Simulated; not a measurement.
# Sc6Li2C8, r2SCAN: a self-consistent calculation at fixed positions

Program: an electronic-structure code (development build), plane waves with its own PAW datasets. The cell is a known structure type with other elements put in, then strained and with its atoms displaced. It was generated, and needn't be a real material.

## Input

Lengths are in Å, energies in eV and positions fractional. Keys for the starting density, mixing and convergence are left out.

```yaml
crystal:
  lattice:
    - [0.007486, 4.335737, 0.029084]
    - [6.172226, -2.157192, -0.016497]
    - [1.671536, -0.038766, -6.126031]
  atoms:
    - { symbol: Sc, position: [0.519628, 0.01453, 0.972017] }
    - { symbol: Sc, position: [0.505387, 0.01965, 0.484134] }
    - { symbol: Sc, position: [0.20788, 0.37285, 0.89275] }
    - { symbol: Sc, position: [0.798187, 0.614583, 0.095216] }
    - { symbol: Sc, position: [0.194236, 0.359674, 0.395712] }
    - { symbol: Sc, position: [0.780739, 0.624093, 0.593295] }
    - { symbol: Li, position: [0.981701, 0.007804, 0.736551] }
    - { symbol: Li, position: [0.981781, 0.967496, 0.285676] }
    - { symbol: C, position: [0.807288, 0.27311, 0.682337] }
    - { symbol: C, position: [0.537834, 0.753793, 0.306172] }
    - { symbol: C, position: [0.202397, 0.731857, 0.322265] }
    - { symbol: C, position: [0.444076, 0.222936, 0.693156] }
    - { symbol: C, position: [0.518608, 0.751286, 0.819178] }
    - { symbol: C, position: [0.778704, 0.27517, 0.176398] }
    - { symbol: C, position: [0.508734, 0.261677, 0.181965] }
    - { symbol: C, position: [0.182916, 0.732673, 0.804168] }
kpoints:
  mp_grid: { grid: [5, 3, 3], shift: [0.0, 0.5, 0.0] }
magnetization:
  spin_polarized: false
scf:
  occupations: { method: fermi_dirac }
  lower_state_search: "off"
hamiltonian:
  pseudopotentials: { kind: paw }
  xc: r2scan
basis:
  ecutwfc: 500
```

## Result

- Free energy: -15269.7621 eV per cell, -954.3601 eV per atom (its zero depends on the PAW datasets)
- Energy extrapolated to zero smearing: -15269.6732 eV per cell
- Valence electrons: 104
- k-points at the start of the run: 23
- Spin: not polarised

Electrons near each atom are the smooth valence density's integral over a sphere (radii in Å: Sc 1.40, Li 1.40, C 1.06). The spheres may overlap, only waves up to 11 Å⁻¹ are summed, and the values aren't ionic charges.

| Atom | Electrons |
|---|---|
| Sc 1 | 10.25 |
| Sc 2 | 10.22 |
| Sc 3 | 10.06 |
| Sc 4 | 10.16 |
| Sc 5 | 10.03 |
| Sc 6 | 10.06 |
| Li 7 | 3.95 |
| Li 8 | 3.82 |
| C 9 | 4.15 |
| C 10 | 4.23 |
| C 11 | 4.15 |
| C 12 | 4.25 |
| C 13 | 4.24 |
| C 14 | 4.85 |
| C 15 | 4.90 |
| C 16 | 4.15 |

Long-wave Fourier components of the smooth valence density, as its integral over the cell times exp(-iG·r), in electrons:

| h k l | d, Å | Re | Im |
|---|---|---|---|
| 0 0 1 | 6.125 | -0.89 | 1.12 |
| 0 1 0 | 5.957 | -3.68 | -2.66 |
| 0 1 1 | 4.976 | -1.32 | 1.28 |
| 1 0 0 | 4.083 | -10.5 | 2.41 |
| 1 -1 0 | 4.065 | -5.79 | -1.32 |
| 0 1 -1 | 3.799 | -1.99 | -1.31 |
| 1 -1 -1 | 3.559 | -0.40 | -0.10 |
| 1 0 1 | 3.526 | 0.43 | 0.74 |
| 1 0 -1 | 3.282 | -2.51 | 1.32 |
| 1 -1 1 | 3.237 | -2.60 | 0.31 |
| 0 1 2 | 3.073 | 7.27 | 3.74 |
| 0 0 2 | 3.062 | 3.24 | 4.30 |
| 0 2 1 | 3.009 | 2.77 | 1.74 |
| 0 2 0 | 2.979 | -3.14 | -2.13 |

This state isn't known to be the ground state.
